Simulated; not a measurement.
# Ti10Ni2Sb4, revPBE: a self-consistent calculation at fixed positions

Program: an electronic-structure code (development build), plane waves with its own PAW datasets. The cell is a known structure type with other elements put in, then strained and with its atoms displaced. It was generated, and needn't be a real material.

## Input

Lengths are in Å, energies in eV and positions fractional. Keys for the starting density, mixing and convergence are left out.

```yaml
crystal:
  lattice:
    - [-0.036055, -0.077223, 5.213047]
    - [5.232879, -5.498927, 2.647142]
    - [4.988592, 5.218585, -2.718287]
  atoms:
    - { symbol: Ti, position: [0.215088, 0.856363, 0.283231] }
    - { symbol: Ti, position: [0.066451, 0.723174, 0.852202] }
    - { symbol: Ti, position: [0.780848, 0.137984, 0.719686] }
    - { symbol: Ti, position: [0.920656, 0.280793, 0.140692] }
    - { symbol: Ti, position: [0.283652, 0.27978, 0.861999] }
    - { symbol: Ti, position: [0.440302, 0.853003, 0.720548] }
    - { symbol: Ti, position: [0.710253, 0.721169, 0.143122] }
    - { symbol: Ti, position: [0.574438, 0.137565, 0.279569] }
    - { symbol: Ti, position: [0.747719, 0.500749, 0.501897] }
    - { symbol: Ti, position: [0.24378, 0.496668, 0.498582] }
    - { symbol: Ni, position: [0.245664, 0.99721, 0.995538] }
    - { symbol: Ni, position: [0.746481, 0.005601, 0.99939] }
    - { symbol: Sb, position: [0.668997, 0.496501, 0.827891] }
    - { symbol: Sb, position: [0.160389, 0.17536, 0.502342] }
    - { symbol: Sb, position: [0.335432, 0.499582, 0.171401] }
    - { symbol: Sb, position: [0.83349, 0.819542, 0.498287] }
kpoints:
  mp_grid: { grid: [4, 3, 3], shift: [0.5, 0.0, 0.5] }
magnetization:
  spin_polarized: false
scf:
  occupations: { method: methfessel_paxton, width: 0.2148 }
  lower_state_search: "off"
hamiltonian:
  pseudopotentials: { kind: paw }
  xc: revpbe
basis:
  ecutwfc: 420
```

## Result

- Free energy: -62683.7134 eV per cell, -3917.7321 eV per atom (its zero depends on the PAW datasets)
- Energy extrapolated to zero smearing: -62683.7009 eV per cell
- Valence electrons: 216
- k-points at the start of the run: 18
- Spin: not polarised

Electrons near each atom are the smooth valence density's integral over a sphere (radii in Å: Ti 1.40, Ni 1.38, Sb 1.40). The spheres may overlap, only waves up to 11 Å⁻¹ are summed, and the values aren't ionic charges.

| Atom | Electrons |
|---|---|
| Ti 1 | 10.83 |
| Ti 2 | 10.85 |
| Ti 3 | 10.86 |
| Ti 4 | 10.84 |
| Ti 5 | 10.88 |
| Ti 6 | 10.83 |
| Ti 7 | 10.87 |
| Ti 8 | 10.82 |
| Ti 9 | 11.10 |
| Ti 10 | 11.08 |
| Ni 11 | 17.78 |
| Ni 12 | 17.81 |
| Sb 13 | 13.42 |
| Sb 14 | 13.40 |
| Sb 15 | 13.41 |
| Sb 16 | 13.44 |

Long-wave Fourier components of the smooth valence density, as its integral over the cell times exp(-iG·r), in electrons:

| h k l | d, Å | Re | Im |
|---|---|---|---|
| 0 1 0 | 7.569 | 16.7 | 0.09 |
| 0 0 1 | 7.171 | 17.0 | 0.78 |
| 0 1 -1 | 5.312 | 21.0 | -1.72 |
| 0 1 1 | 5.105 | 21.0 | -0.78 |
| 1 1 -1 | 4.734 | 1.67 | 0.96 |
| 1 0 -1 | 4.670 | -0.49 | -0.41 |
| 1 0 0 | 4.625 | 0.02 | 1.88 |
| 1 1 0 | 4.613 | -0.54 | -0.02 |
| 0 2 0 | 3.784 | 16.0 | 0.02 |
| 0 0 2 | 3.585 | 17.0 | 0.98 |
| 1 2 -1 | 3.574 | 14.6 | 0.94 |
| 1 1 -2 | 3.511 | -13.5 | -1.04 |
| 1 -1 0 | 3.504 | 10.9 | 0.79 |
| 1 -1 -1 | 3.492 | -13.9 | -0.65 |

This state isn't known to be the ground state.
